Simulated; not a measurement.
# Zn2Cd2Sr2, r2SCAN: a self-consistent calculation at fixed positions

Program: an electronic-structure code (development build), plane waves with its own PAW datasets. The cell is a known structure type with other elements put in, then strained and with its atoms displaced. It was generated, and needn't be a real material.

## Input

Lengths are in Å, energies in eV and positions fractional. Keys for the starting density, mixing and convergence are left out.

```yaml
crystal:
  lattice:
    - [4.560687, -0.008369, -0.039068]
    - [-2.287591, 4.110548, 0.024274]
    - [-0.079112, 0.011084, 9.563718]
  atoms:
    - { symbol: Zn, position: [0.290072, 0.634974, 0.759153] }
    - { symbol: Zn, position: [0.669466, 0.332767, 0.248646] }
    - { symbol: Cd, position: [0.322897, 0.630295, 0.243855] }
    - { symbol: Cd, position: [0.710267, 0.365322, 0.746228] }
    - { symbol: Sr, position: [0.967105, 0.969841, 0.012844] }
    - { symbol: Sr, position: [0.996331, 0.022304, 0.498026] }
kpoints:
  mp_grid: { grid: [5, 5, 2], shift: [0.5, 0.5, 0.5] }
magnetization:
  spin_polarized: false
scf:
  occupations: { method: cold, width: 0.2134 }
  lower_state_search: "off"
hamiltonian:
  pseudopotentials: { kind: paw }
  xc: r2scan
basis:
  ecutwfc: 500
```

## Result

- Free energy: -30298.8748 eV per cell, -5049.8125 eV per atom (its zero depends on the PAW datasets)
- Energy extrapolated to zero smearing: -30298.8776 eV per cell
- Valence electrons: 84
- k-points at the start of the run: 25
- Spin: not polarised

Electrons near each atom are the smooth valence density's integral over a sphere (radii in Å: Zn 1.40, Cd 1.40, Sr 1.40). The spheres may overlap, only waves up to 11 Å⁻¹ are summed, and the values aren't ionic charges.

| Atom | Electrons |
|---|---|
| Zn 1 | 11.26 |
| Zn 2 | 11.20 |
| Cd 3 | 18.85 |
| Cd 4 | 18.86 |
| Sr 5 | 7.95 |
| Sr 6 | 7.95 |

Long-wave Fourier components of the smooth valence density, as its integral over the cell times exp(-iG·r), in electrons:

| h k l | d, Å | Re | Im |
|---|---|---|---|
| 0 0 1 | 9.563 | 1.02 | -0.86 |
| 0 0 2 | 4.781 | -40.5 | -2.05 |
| 0 1 0 | 4.106 | -20.6 | -1.15 |
| 1 -1 0 | 3.993 | -12.9 | 2.53 |
| 1 0 0 | 3.981 | -5.93 | 1.62 |
| 0 1 1 | 3.776 | 6.88 | 1.17 |
| 0 1 -1 | 3.770 | -8.12 | 4.69 |
| 1 -1 -1 | 3.705 | -11.4 | 4.55 |
| 1 0 -1 | 3.693 | 10.5 | -4.98 |
| 1 -1 1 | 3.664 | 10.7 | -3.69 |
| 1 0 1 | 3.658 | -11.4 | 4.33 |
| 0 0 3 | 3.188 | -2.47 | -1.24 |
| 0 1 2 | 3.119 | 37.3 | 1.51 |
| 0 1 -2 | 3.112 | 38.1 | 1.60 |

This state isn't known to be the ground state.
